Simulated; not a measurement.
# FeF6Rb2Na, a composed functional: a self-consistent calculation at fixed positions

Program: an electronic-structure code (development build), plane waves with its own PAW datasets. The cell matches entry 1518172 of the Crystallography Open Database, at 0.990 times its volume per atom.

## Input

Lengths are in Å, energies in eV and positions fractional. Keys for the starting density, mixing and convergence are left out.

```yaml
crystal:
  lattice:
    - [0.0, 4.217445, 4.217445]
    - [4.217445, 0.0, 4.217445]
    - [4.217445, 4.217445, 0.0]
  atoms:
    - { symbol: Fe, position: [0.0, 0.0, 0.0] }
    - { symbol: F, position: [0.7716, 0.2284, 0.2284] }
    - { symbol: F, position: [0.2284, 0.7716, 0.2284] }
    - { symbol: F, position: [0.2284, 0.7716, 0.7716] }
    - { symbol: F, position: [0.7716, 0.2284, 0.7716] }
    - { symbol: F, position: [0.2284, 0.2284, 0.7716] }
    - { symbol: F, position: [0.7716, 0.7716, 0.2284] }
    - { symbol: Rb, position: [0.25, 0.25, 0.25] }
    - { symbol: Rb, position: [0.75, 0.75, 0.75] }
    - { symbol: Na, position: [0.5, 0.5, 0.5] }
kpoints:
  mp_grid: { grid: [2, 2, 2], shift: [0, 0, 0] }
magnetization:
  spin_polarized: false
scf:
  occupations: { method: fermi_dirac, width: 0.0779 }
hamiltonian:
  pseudopotentials: { kind: paw }
  xc: { exchange: pbesol, correlation: pbesol, exx: { coeff: 0.139 } }
basis:
  ecutwfc: 420
```

## Result

The hybrid ran on the mesh above. Its free energy and density were then corrected to a 4×4×4 mesh, by adding the change that a PBEsol run showed between the two meshes.

- Free energy: -17201.1038 eV per cell, -1720.1104 eV per atom (its zero depends on the PAW datasets)
- Valence electrons: 85
- k-points at the start of the run: 3
- Spin: not polarised

Electrons near each atom are the smooth valence density's integral over a sphere (radii in Å: Fe 1.40, F 0.96, Rb 1.40, Na 1.40). The spheres may overlap, only waves up to 11 Å⁻¹ are summed, and the values aren't ionic charges.

| Atom | Electrons |
|---|---|
| Fe 1 | 16.38 |
| F 2 | 6.71 |
| F 3 | 6.71 |
| F 4 | 6.71 |
| F 5 | 6.71 |
| F 6 | 6.71 |
| F 7 | 6.71 |
| Rb 8 | 7.46 |
| Rb 9 | 7.46 |
| Na 10 | 8.41 |

Long-wave Fourier components of the smooth valence density, as its integral over the cell times exp(-iG·r), in electrons:

| h k l | d, Å | Re | Im |
|---|---|---|---|
| 0 0 1 | 4.870 | 11.1 | 0.00 |
| 0 1 0 | 4.870 | 11.1 | 0.00 |
| 1 0 0 | 4.870 | 11.1 | 0.00 |
| 1 1 1 | 4.870 | 11.1 | 0.00 |
| 0 1 1 | 4.217 | 21.8 | 0.00 |
| 1 0 1 | 4.217 | 21.8 | 0.00 |
| 1 1 0 | 4.217 | 21.8 | 0.00 |
| 0 1 -1 | 2.982 | 15.9 | 0.00 |
| 1 0 -1 | 2.982 | 15.9 | 0.00 |
| 1 1 2 | 2.982 | 15.9 | 0.00 |
| 1 2 1 | 2.982 | 15.9 | 0.00 |
| 1 -1 0 | 2.982 | 15.9 | 0.00 |
| 2 1 1 | 2.982 | 15.9 | 0.00 |
| 0 1 2 | 2.543 | 2.69 | 0.00 |

This state isn't known to be the ground state.
